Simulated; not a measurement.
# Sc6Os2C8, PBEsol: a self-consistent calculation at fixed positions

Program: an electronic-structure code (development build), plane waves with its own PAW datasets. The cell is a slab in vacuum. It was generated, and needn't be a real material.

## Input

Lengths are in Å, energies in eV and positions fractional. Keys for the starting density, mixing and convergence are left out.

```yaml
crystal:
  lattice:
    - [6.569513, 0.0, 0.0]
    - [1.591369, -9.06633, 0.0]
    - [0.0, 0.0, 13.347784]
  atoms:
    - { symbol: Sc, position: [0.929242, 0.300969, 0.193288] }
    - { symbol: Sc, position: [0.425575, 0.302019, 0.192313] }
    - { symbol: Sc, position: [0.016414, 0.950667, 0.210213] }
    - { symbol: Sc, position: [0.833706, 0.65807, 0.176272] }
    - { symbol: Sc, position: [0.517646, 0.945278, 0.209353] }
    - { symbol: Sc, position: [0.334061, 0.656602, 0.175977] }
    - { symbol: Os, position: [0.230187, 0.12715, 0.081397] }
    - { symbol: Os, position: [0.706896, 0.122242, 0.08072] }
    - { symbol: C, position: [0.277413, 0.887109, 0.089002] }
    - { symbol: C, position: [0.633359, 0.482675, 0.141441] }
    - { symbol: C, position: [0.658361, 0.364805, 0.069596] }
    - { symbol: C, position: [0.31409, 0.766355, 0.016373] }
    - { symbol: C, position: [0.127783, 0.482497, 0.142148] }
    - { symbol: C, position: [0.780237, 0.883214, 0.091277] }
    - { symbol: C, position: [0.812492, 0.766739, 0.016798] }
    - { symbol: C, position: [0.160162, 0.368356, 0.068361] }
kpoints:
  mp_grid: { grid: [3, 2, 1], shift: [0.5, 0.5, 0.0] }
magnetization:
  spin_polarized: false
scf:
  occupations: { method: fermi_dirac, width: 0.0535 }
  lower_state_search: "off"
hamiltonian:
  pseudopotentials: { kind: paw }
  xc: pbesol
basis:
  ecutwfc: 420
```

## Result

- Free energy: -37126.7612 eV per cell, -2320.4226 eV per atom (its zero depends on the PAW datasets)
- Energy extrapolated to zero smearing: -37126.6606 eV per cell
- Valence electrons: 130
- k-points at the start of the run: 3
- Spin: not polarised

Electrons near each atom are the smooth valence density's integral over a sphere (radii in Å: Sc 1.40, Os 1.40, C 1.06). The spheres may overlap, only waves up to 11 Å⁻¹ are summed, and the values aren't ionic charges.

| Atom | Electrons |
|---|---|
| Sc 1 | 9.67 |
| Sc 2 | 9.74 |
| Sc 3 | 9.56 |
| Sc 4 | 9.65 |
| Sc 5 | 9.60 |
| Sc 6 | 9.61 |
| Os 7 | 14.71 |
| Os 8 | 14.70 |
| C 9 | 3.97 |
| C 10 | 3.98 |
| C 11 | 3.81 |
| C 12 | 3.56 |
| C 13 | 4.00 |
| C 14 | 4.01 |
| C 15 | 3.59 |
| C 16 | 3.82 |

Long-wave Fourier components of the smooth valence density, as its integral over the cell times exp(-iG·r), in electrons:

| h k l | d, Å | Re | Im |
|---|---|---|---|
| 0 0 1 | 13.348 | 75.8 | -88.4 |
| 0 1 0 | 9.066 | 16.6 | -10.6 |
| 0 1 1 | 7.500 | 5.62 | -17.6 |
| 0 1 -1 | 7.500 | 18.0 | -1.64 |
| 0 0 2 | 6.674 | -14.2 | -82.0 |
| 1 0 0 | 6.471 | -1.83 | -0.43 |
| 1 0 1 | 5.822 | -1.95 | 0.38 |
| 1 0 -1 | 5.822 | -1.53 | -1.12 |
| 1 1 0 | 5.758 | -2.20 | 1.11 |
| 0 1 2 | 5.375 | -5.56 | -13.2 |
| 0 1 -2 | 5.375 | 18.2 | 1.93 |
| 1 1 1 | 5.287 | -1.41 | 2.28 |
| 1 1 -1 | 5.287 | -2.21 | -0.02 |
| 1 -1 0 | 4.883 | -0.41 | -0.81 |

This state isn't known to be the ground state.
